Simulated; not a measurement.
# TmZn5, PBE: a self-consistent calculation at fixed positions

Program: an electronic-structure code (development build), plane waves with its own PAW datasets. The cell is a known structure type with other elements put in, then strained and with its atoms displaced. It was generated, and needn't be a real material.

## Input

Lengths are in Å, energies in eV and positions fractional. Keys for the starting density, mixing and convergence are left out.

```yaml
crystal:
  lattice:
    - [2.642658, 4.586641, -0.015104]
    - [-2.630589, 4.579673, 0.01528]
    - [-0.023872, 8.0e-05, 4.144238]
  atoms:
    - { symbol: Tm, position: [0.976201, 0.010455, 0.019847] }
    - { symbol: Zn, position: [0.490768, 0.478186, 0.462843] }
    - { symbol: Zn, position: [0.526043, 0.995344, 0.474376] }
    - { symbol: Zn, position: [0.017083, 0.515496, 0.496922] }
    - { symbol: Zn, position: [0.362333, 0.349723, 0.008745] }
    - { symbol: Zn, position: [0.685865, 0.619174, 0.050608] }
kpoints:
  mp_grid: { grid: [4, 4, 4], shift: [0.0, 0.5, 0.5] }
magnetization:
  spin_polarized: false
scf:
  occupations: { method: fermi_dirac }
  lower_state_search: "off"
hamiltonian:
  pseudopotentials: { kind: paw }
  xc: pbe
basis:
  ecutwfc: 420
```

## Result

- Free energy: -29507.0457 eV per cell, -4917.8409 eV per atom (its zero depends on the PAW datasets)
- Energy extrapolated to zero smearing: -29506.8362 eV per cell
- Valence electrons: 83
- k-points at the start of the run: 32
- Spin: not polarised

Electrons near each atom are the smooth valence density's integral over a sphere (radii in Å: Tm 1.40, Zn 1.40). The spheres may overlap, only waves up to 11 Å⁻¹ are summed, and the values aren't ionic charges.

| Atom | Electrons |
|---|---|
| Tm 1 | 20.88 |
| Zn 2 | 11.71 |
| Zn 3 | 11.46 |
| Zn 4 | 11.50 |
| Zn 5 | 11.64 |
| Zn 6 | 11.53 |

Long-wave Fourier components of the smooth valence density, as its integral over the cell times exp(-iG·r), in electrons:

| h k l | d, Å | Re | Im |
|---|---|---|---|
| 1 1 0 | 4.583 | 3.16 | 7.32 |
| 1 0 0 | 4.576 | -1.73 | 4.45 |
| 0 1 0 | 4.566 | -4.30 | -2.67 |
| 0 0 1 | 4.144 | 8.29 | -9.95 |
| 1 0 -1 | 3.087 | 12.6 | 0.82 |
| 0 1 1 | 3.084 | 14.3 | -1.38 |
| 1 1 1 | 3.074 | 18.3 | -3.90 |
| 1 1 -1 | 3.074 | 20.9 | -1.11 |
| 1 0 1 | 3.057 | 17.5 | 5.94 |
| 0 1 -1 | 3.053 | 12.0 | -3.40 |
| 2 1 0 | 2.647 | 21.4 | -1.57 |
| 1 2 0 | 2.641 | 21.0 | -3.17 |
| 1 -1 0 | 2.636 | 21.3 | 0.26 |
| 2 2 0 | 2.292 | 21.0 | 1.46 |

This state isn't known to be the ground state.
